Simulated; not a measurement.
# N2Ag2O2B2, a composed functional: a self-consistent calculation at fixed positions

Program: an electronic-structure code (development build), plane waves with its own PAW datasets. The cell is a known structure type with other elements put in, then strained and with its atoms displaced. It was generated, and needn't be a real material.

## Input

Lengths are in Å, energies in eV and positions fractional. Keys for the starting density, mixing and convergence are left out.

```yaml
crystal:
  lattice:
    - [5.457368, -0.007799, 0.007326]
    - [-0.00908, 6.398315, 0.007959]
    - [0.004573, 0.004267, 3.438909]
  atoms:
    - { symbol: "N", position: [0.786832, 0.253589, 0.219163] }
    - { symbol: "N", position: [0.206219, 0.748641, 0.780151] }
    - { symbol: Ag, position: [0.000453, 0.996287, 0.994127] }
    - { symbol: Ag, position: [0.995945, 0.50181, 0.998259] }
    - { symbol: O, position: [0.378239, 0.254493, 0.429183] }
    - { symbol: O, position: [0.621943, 0.747126, 0.558459] }
    - { symbol: B, position: [0.581491, 0.247144, 0.324352] }
    - { symbol: B, position: [0.414173, 0.754121, 0.682552] }
kpoints:
  mp_grid: { grid: [4, 3, 5], shift: [0.5, 0.0, 0.5] }
magnetization:
  spin_polarized: false
scf:
  occupations: { method: fermi_dirac }
  lower_state_search: "off"
hamiltonian:
  pseudopotentials: { kind: paw }
  xc: { exchange: r2scan, correlation: pbe }
basis:
  ecutwfc: 500
```

## Result

- Free energy: -17421.8296 eV per cell, -2177.7287 eV per atom (its zero depends on the PAW datasets)
- Energy extrapolated to zero smearing: -17421.7266 eV per cell
- Valence electrons: 66
- k-points at the start of the run: 30
- Spin: not polarised

Electrons near each atom are the smooth valence density's integral over a sphere (radii in Å: N 1.02, Ag 1.40, O 0.95, B 1.15). The spheres may overlap, only waves up to 11 Å⁻¹ are summed, and the values aren't ionic charges.

| Atom | Electrons |
|---|---|
| N 1 | 5.29 |
| N 2 | 5.32 |
| Ag 3 | 17.92 |
| Ag 4 | 17.95 |
| O 5 | 5.96 |
| O 6 | 5.90 |
| B 7 | 5.99 |
| B 8 | 5.69 |

Long-wave Fourier components of the smooth valence density, as its integral over the cell times exp(-iG·r), in electrons:

| h k l | d, Å | Re | Im |
|---|---|---|---|
| 0 1 0 | 6.398 | -0.32 | 0.59 |
| 1 0 0 | 5.457 | 23.3 | 0.38 |
| 1 -1 0 | 4.158 | -2.56 | -1.19 |
| 1 1 0 | 4.146 | 2.76 | 0.28 |
| 0 0 1 | 3.439 | 18.6 | 0.32 |
| 0 2 0 | 3.199 | 6.74 | 0.54 |
| 0 1 1 | 3.032 | -12.6 | 0.76 |
| 0 1 -1 | 3.026 | 12.9 | -0.07 |
| 1 0 1 | 2.913 | 36.8 | 1.17 |
| 1 0 -1 | 2.906 | 26.5 | -0.78 |
| 1 -2 0 | 2.763 | 30.0 | 0.04 |
| 1 2 0 | 2.756 | 30.2 | 0.49 |
| 2 0 0 | 2.729 | 19.1 | 0.31 |
| 1 1 1 | 2.652 | 8.24 | 0.59 |

This state isn't known to be the ground state.
